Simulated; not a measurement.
# Cu2Rh4S8, a composed functional: a self-consistent calculation at fixed positions

Program: an electronic-structure code (development build), plane waves with its own PAW datasets. The cell is a slab in vacuum. It was generated, and needn't be a real material.

## Input

Lengths are in Å, energies in eV and positions fractional. Keys for the starting density, mixing and convergence are left out.

```yaml
crystal:
  lattice:
    - [6.94763, 0.0, 0.0]
    - [3.481986, -5.999179, 0.0]
    - [0.0, 0.0, 16.94013]
  atoms:
    - { symbol: Cu, position: [0.144396, 0.180685, 0.147696] }
    - { symbol: Cu, position: [0.515827, 0.463412, 0.244092] }
    - { symbol: Rh, position: [0.653064, 0.650742, 0.034691] }
    - { symbol: Rh, position: [0.16605, 0.663735, 0.034209] }
    - { symbol: Rh, position: [0.675876, 0.183726, 0.05518] }
    - { symbol: Rh, position: [0.801707, 0.829822, 0.216251] }
    - { symbol: S, position: [0.658849, 0.673253, 0.278277] }
    - { symbol: S, position: [0.521687, 0.985266, 0.095408] }
    - { symbol: S, position: [0.601022, 0.168932, 0.294449] }
    - { symbol: S, position: [0.150857, 0.218378, 0.294626] }
    - { symbol: S, position: [0.105228, 0.658173, 0.278582] }
    - { symbol: S, position: [0.945984, 0.995126, 0.118183] }
    - { symbol: S, position: [0.489471, 0.513137, 0.108461] }
    - { symbol: S, position: [0.994066, 0.486243, 0.094623] }
kpoints:
  mp_grid: { grid: [3, 3, 1], shift: [0.5, 0.0, 0.0] }
magnetization:
  spin_polarized: false
scf:
  occupations: { method: cold, width: 0.0119 }
  lower_state_search: "off"
hamiltonian:
  pseudopotentials: { kind: paw }
  xc:
    exchange: { pbe: { weight: 1.0, kappa: 0.659, mu: 0.2672 } }
    correlation: pbesol
basis:
  ecutwfc: 420
```

## Result

- Free energy: -46348.7517 eV per cell, -3310.6251 eV per atom (its zero depends on the PAW datasets)
- Energy extrapolated to zero smearing: -46348.7514 eV per cell
- Valence electrons: 154
- k-points at the start of the run: 5
- Spin: not polarised

Electrons near each atom are the smooth valence density's integral over a sphere (radii in Å: Cu 1.40, Rh 1.40, S 1.32). The spheres may overlap, only waves up to 11 Å⁻¹ are summed, and the values aren't ionic charges.

| Atom | Electrons |
|---|---|
| Cu 1 | 18.73 |
| Cu 2 | 18.97 |
| Rh 3 | 16.36 |
| Rh 4 | 16.11 |
| Rh 5 | 16.79 |
| Rh 6 | 16.62 |
| S 7 | 5.46 |
| S 8 | 5.49 |
| S 9 | 5.32 |
| S 10 | 4.87 |
| S 11 | 5.30 |
| S 12 | 5.82 |
| S 13 | 5.72 |
| S 14 | 5.57 |

Long-wave Fourier components of the smooth valence density, as its integral over the cell times exp(-iG·r), in electrons:

| h k l | d, Å | Re | Im |
|---|---|---|---|
| 0 0 1 | 16.940 | 76.9 | -100 |
| 0 0 2 | 8.470 | -10.4 | -60.0 |
| 1 1 0 | 6.016 | 5.95 | 11.2 |
| 1 0 0 | 6.009 | -9.67 | 16.9 |
| 0 1 0 | 5.999 | -14.5 | 4.28 |
| 1 1 1 | 5.669 | 11.6 | 2.25 |
| 1 1 -1 | 5.669 | -1.72 | 4.20 |
| 1 0 1 | 5.663 | 9.43 | 14.6 |
| 1 0 -1 | 5.663 | -10.7 | 1.70 |
| 0 1 1 | 5.655 | -8.58 | 12.8 |
| 0 1 -1 | 5.655 | -1.86 | -1.18 |
| 0 0 3 | 5.647 | 8.62 | -10.4 |
| 1 1 2 | 4.905 | 1.45 | 0.04 |
| 1 1 -2 | 4.905 | 7.81 | -2.64 |

This state isn't known to be the ground state.
